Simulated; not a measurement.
# Bi2YIO4, PBE: a self-consistent calculation at fixed positions

Program: an electronic-structure code (development build), plane waves with its own PAW datasets. The cell matches entry 1526549 of the Crystallography Open Database, at 0.978 times its volume per atom.

## Input

Lengths are in Å, energies in eV and positions fractional. Keys for the starting density, mixing and convergence are left out.

```yaml
crystal:
  lattice:
    - [3.868303, 0.0, 0.0]
    - [0.0, 3.868303, 0.0]
    - [0.0, 0.0, 9.479958]
  atoms:
    - { symbol: Bi, position: [0.5, 0.5, 0.7414] }
    - { symbol: Bi, position: [0.5, 0.5, 0.2586] }
    - { symbol: "Y", position: [0.0, 0.0, 0.0] }
    - { symbol: I, position: [0.0, 0.0, 0.5] }
    - { symbol: O, position: [0.5, 0.0, 0.858] }
    - { symbol: O, position: [0.0, 0.5, 0.858] }
    - { symbol: O, position: [0.5, 0.0, 0.142] }
    - { symbol: O, position: [0.0, 0.5, 0.142] }
kpoints:
  mp_grid: { grid: [5, 5, 2], shift: [0.0, 0.0, 0.0] }
magnetization:
  spin_polarized: false
scf:
  occupations: { method: fermi_dirac }
  lower_state_search: "off"
hamiltonian:
  pseudopotentials: { kind: paw }
  xc: pbe
basis:
  ecutwfc: 420
```

## Result

- Free energy: -38429.6518 eV per cell, -4803.7065 eV per atom (its zero depends on the PAW datasets)
- Energy extrapolated to zero smearing: -38429.6518 eV per cell
- Valence electrons: 82
- k-points at the start of the run: 12
- Spin: not polarised

Electrons near each atom are the smooth valence density's integral over a sphere (radii in Å: Bi 1.40, Y 1.40, I 1.40, O 0.95). The spheres may overlap, only waves up to 11 Å⁻¹ are summed, and the values aren't ionic charges.

| Atom | Electrons |
|---|---|
| Bi 1 | 12.76 |
| Bi 2 | 12.76 |
| Y 3 | 8.97 |
| I 4 | 15.14 |
| O 5 | 5.72 |
| O 6 | 5.72 |
| O 7 | 5.72 |
| O 8 | 5.72 |

Long-wave Fourier components of the smooth valence density, as the integral over the cell of the density times exp(-iG·r), in electrons:

| h k l | d, Å | Re | Im |
|---|---|---|---|
| 0 0 1 | 9.480 | 7.19 | 0.00 |
| 0 0 2 | 4.740 | -5.33 | 0.00 |
| 0 1 0 | 3.868 | -0.52 | 0.00 |
| 1 0 0 | 3.868 | -0.52 | 0.00 |
| 0 1 1 | 3.582 | -4.18 | 0.00 |
| 0 1 -1 | 3.582 | -4.18 | 0.00 |
| 1 0 1 | 3.582 | -4.18 | 0.00 |
| 1 0 -1 | 3.582 | -4.18 | 0.00 |
| 0 0 3 | 3.160 | -19.0 | 0.00 |
| 0 1 2 | 2.997 | 31.0 | 0.00 |
| 0 1 -2 | 2.997 | 31.0 | 0.00 |
| 1 0 2 | 2.997 | 31.0 | 0.00 |
| 1 0 -2 | 2.997 | 31.0 | 0.00 |
| 1 1 0 | 2.735 | 11.1 | 0.00 |

This state isn't known to be the ground state.
